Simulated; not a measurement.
# P3Pt3Zn3, a composed functional: a self-consistent calculation at fixed positions

Program: an electronic-structure code (development build), plane waves with its own PAW datasets. The cell is a known structure type with other elements put in, then strained and with its atoms displaced. It was generated, and needn't be a real material.

## Input

Lengths are in Å, energies in eV and positions fractional. Keys for the starting density, mixing and convergence are left out.

```yaml
crystal:
  lattice:
    - [3.424554, 5.951977, -0.025794]
    - [-3.458128, 5.971361, 0.002354]
    - [-0.015506, -0.007455, 3.822977]
  atoms:
    - { symbol: P, position: [0.425523, 0.590579, 0.078232] }
    - { symbol: P, position: [0.612453, 0.026256, 0.004657] }
    - { symbol: P, position: [0.970603, 0.39029, 0.016726] }
    - { symbol: Pt, position: [0.958437, 0.008113, 0.950353] }
    - { symbol: Zn, position: [0.760538, 0.230916, 0.457008] }
    - { symbol: Zn, position: [0.255931, 0.972123, 0.530748] }
    - { symbol: Zn, position: [0.988896, 0.774355, 0.492289] }
    - { symbol: Pt, position: [0.29895, 0.362357, 0.539864] }
    - { symbol: Pt, position: [0.663501, 0.685846, 0.551319] }
kpoints:
  mp_grid: { grid: [3, 3, 5], shift: [0.0, 0.0, 0.5] }
magnetization:
  spin_polarized: false
scf:
  occupations: { method: cold, width: 0.0135 }
  lower_state_search: "off"
hamiltonian:
  pseudopotentials: { kind: paw }
  xc: { exchange: { rpbe: 0.38, pbe: 0.62 }, correlation: pbe }
basis:
  ecutwfc: 420
```

## Result

- Free energy: -49817.6111 eV per cell, -5535.2901 eV per atom (its zero depends on the PAW datasets)
- Energy extrapolated to zero smearing: -49817.6110 eV per cell
- Valence electrons: 105
- k-points at the start of the run: 23
- Spin: not polarised

Electrons near each atom are the smooth valence density's integral over a sphere (radii in Å: P 1.39, Pt 1.40, Zn 1.40). The spheres may overlap, only waves up to 11 Å⁻¹ are summed, and the values aren't ionic charges.

| Atom | Electrons |
|---|---|
| P 1 | 4.08 |
| P 2 | 4.33 |
| P 3 | 4.13 |
| Pt 4 | 17.34 |
| Zn 5 | 11.48 |
| Zn 6 | 11.22 |
| Zn 7 | 11.55 |
| Pt 8 | 16.74 |
| Pt 9 | 16.85 |

Long-wave Fourier components of the smooth valence density, as its integral over the cell times exp(-iG·r), in electrons:

| h k l | d, Å | Re | Im |
|---|---|---|---|
| 0 1 0 | 5.975 | 10.4 | 2.54 |
| 1 1 0 | 5.962 | 9.84 | 4.14 |
| 1 0 0 | 5.946 | 10.7 | 4.68 |
| 0 0 1 | 3.823 | -32.8 | 8.68 |
| 1 2 0 | 3.450 | 28.7 | -12.4 |
| 1 -1 0 | 3.441 | 23.3 | -1.61 |
| 2 1 0 | 3.433 | 22.8 | 19.8 |
| 1 0 -1 | 3.229 | 7.22 | 3.82 |
| 0 1 1 | 3.228 | 7.86 | -2.06 |
| 1 1 -1 | 3.224 | 10.2 | 3.87 |
| 0 1 -1 | 3.213 | 13.5 | -6.99 |
| 1 1 1 | 3.212 | 13.7 | -2.13 |
| 1 0 1 | 3.203 | 11.9 | 5.27 |
| 0 2 0 | 2.988 | -4.09 | 4.78 |

This state isn't known to be the ground state.
